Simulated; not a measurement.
# Se2FeAg, PBE with spin-orbit coupling: a self-consistent calculation at fixed positions

Program: an electronic-structure code (development build), plane waves with its own PAW datasets. The cell is a known structure type with other elements put in, at an estimated volume. It was generated, and needn't be a real material.

## Input

Lengths are in Å, energies in eV and positions fractional. Keys for the starting density, mixing and convergence are left out.

```yaml
crystal:
  lattice:
    - [3.637774, 0.0, 0.0]
    - [-1.818887, 3.150405, 0.0]
    - [-1.818887, 1.050135, 6.971329]
  atoms:
    - { symbol: Se, position: [0.14, 0.86, 0.42] }
    - { symbol: Fe, position: [0.73, 0.27, 0.19], spin: 4, spin_axis: [1.0, 0.0, 0.0] }
    - { symbol: Ag, position: [0.27, 0.73, 0.81] }
    - { symbol: Se, position: [0.0, 0.0, 0.0] }
kpoints:
  mp_grid: { grid: [6, 6, 3], shift: [0.0, 0.0, 0.0] }
magnetization:
  noncollinear: true
  spin_orbit: true
scf:
  occupations: { method: fermi_dirac }
hamiltonian:
  pseudopotentials: { kind: paw_fr }
  xc: pbe
basis:
  ecutwfc: 420
```

## Result

- Free energy: -23011.3548 eV per cell, -5752.8387 eV per atom (its zero depends on the PAW datasets)
- Energy extrapolated to zero smearing: -23011.3084 eV per cell
- Valence electrons: 67
- k-points at the start of the run: 108
- Spin: spinor wavefunctions
- Total spin moment of the cell: about (-0.1, 0.1, -3.0) μB

Electrons near each atom are the smooth valence density's integral over a sphere (radii in Å: Se 1.40, Fe 1.40, Ag 1.40). The spheres may overlap, only waves up to 11 Å⁻¹ are summed, and the values aren't ionic charges. The spin moments are the program's own, under a smooth weight round each atom that overlaps its neighbours', so an atom can show some of a neighbour's spin and they needn't add up to the total.

| Atom | Electrons | Spin moment (x, y, z), μB |
|---|---|---|
| Se 1 | 14.90 | 0.00, 0.00, -0.03 |
| Fe 2 | 15.47 | -0.06, 0.04, -2.68 |
| Ag 3 | 18.19 | 0.00, 0.00, -0.02 |
| Se 4 | 15.38 | 0.00, 0.00, -0.05 |

Long-wave Fourier components of the smooth valence density, as the integral over the cell of the density times exp(-iG·r), in electrons:

| h k l | d, Å | Re | Im |
|---|---|---|---|
| 0 0 1 | 6.971 | 13.6 | -4.69 |
| 0 0 2 | 3.486 | -0.82 | 11.1 |
| 0 1 0 | 3.115 | 15.1 | 9.87 |
| 1 0 0 | 3.115 | 15.1 | -9.87 |
| 1 -1 -1 | 3.115 | 15.1 | 9.87 |
| 0 1 1 | 3.017 | -14.4 | -10.4 |
| 1 0 -1 | 3.017 | -14.4 | 10.4 |
| 1 -1 0 | 3.017 | -14.4 | -10.4 |
| 0 1 -1 | 2.698 | 20.2 | -3.24 |
| 1 0 1 | 2.698 | 20.2 | 3.24 |
| 1 -1 -2 | 2.698 | 20.2 | -3.24 |
| 0 1 2 | 2.517 | -5.80 | 8.45 |
| 1 -1 1 | 2.517 | -5.80 | 8.45 |
| 1 0 -2 | 2.517 | -5.80 | -8.45 |

This state isn't known to be the ground state.
